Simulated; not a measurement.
# Cd8, r2SCAN: a self-consistent calculation at fixed positions

Program: an electronic-structure code (development build), plane waves with its own PAW datasets. The cell is strained, with displaced atoms. It was generated, and needn't be a real material.

## Input

Lengths are in Å, energies in eV and positions fractional. Keys for the starting density, mixing and convergence are left out.

```yaml
crystal:
  lattice:
    - [5.80882, 0.056761, -0.077716]
    - [2.953557, 5.166577, -0.004789]
    - [-0.07328, 0.037094, 5.68458]
  atoms:
    - { symbol: Cd, position: [0.315993, 0.359383, 0.228999] }
    - { symbol: Cd, position: [0.295514, 0.893831, 0.226725] }
    - { symbol: Cd, position: [0.856349, 0.368369, 0.25024] }
    - { symbol: Cd, position: [0.85446, 0.820639, 0.251452] }
    - { symbol: Cd, position: [0.152715, 0.160029, 0.760855] }
    - { symbol: Cd, position: [0.15804, 0.653871, 0.770059] }
    - { symbol: Cd, position: [0.657844, 0.160747, 0.758349] }
    - { symbol: Cd, position: [0.660303, 0.650656, 0.739413] }
kpoints:
  mp_grid: { grid: [4, 4, 3], shift: [0.0, 0.0, 0.0] }
magnetization:
  spin_polarized: false
scf:
  occupations: { method: fermi_dirac, width: 0.0642 }
  lower_state_search: "off"
hamiltonian:
  pseudopotentials: { kind: paw }
  xc: r2scan
basis:
  ecutwfc: 500
```

## Result

- Free energy: -66144.7326 eV per cell, -8268.0916 eV per atom (its zero depends on the PAW datasets)
- Energy extrapolated to zero smearing: -66144.7185 eV per cell
- Valence electrons: 160
- k-points at the start of the run: 26
- Spin: not polarised

Electrons near each atom are the smooth valence density's integral over a sphere (radii in Å: Cd 1.40). The spheres may overlap, only waves up to 11 Å⁻¹ are summed, and the values aren't ionic charges.

| Atom | Electrons |
|---|---|
| Cd 1 | 18.84 |
| Cd 2 | 18.81 |
| Cd 3 | 18.85 |
| Cd 4 | 18.82 |
| Cd 5 | 18.81 |
| Cd 6 | 18.80 |
| Cd 7 | 18.77 |
| Cd 8 | 18.78 |

Long-wave Fourier components of the smooth valence density, as its integral over the cell times exp(-iG·r), in electrons:

| h k l | d, Å | Re | Im |
|---|---|---|---|
| 0 0 1 | 5.683 | 7.88 | 0.10 |
| 0 1 0 | 5.137 | -3.11 | -0.75 |
| 1 1 0 | 5.098 | -5.76 | -2.56 |
| 1 0 0 | 5.013 | 9.95 | -4.63 |
| 0 1 1 | 3.837 | 2.09 | -0.82 |
| 1 1 -1 | 3.826 | 2.71 | -4.24 |
| 1 0 -1 | 3.816 | 5.01 | 1.15 |
| 0 1 -1 | 3.785 | -0.23 | -1.37 |
| 1 1 1 | 3.764 | -0.64 | 8.45 |
| 1 0 1 | 3.706 | -4.52 | -14.6 |
| 1 2 0 | 2.975 | 0.12 | -2.76 |
| 1 -1 0 | 2.925 | 1.67 | -7.98 |
| 2 1 0 | 2.903 | -1.40 | -4.47 |
| 0 0 2 | 2.841 | -102 | -2.21 |

This state isn't known to be the ground state.
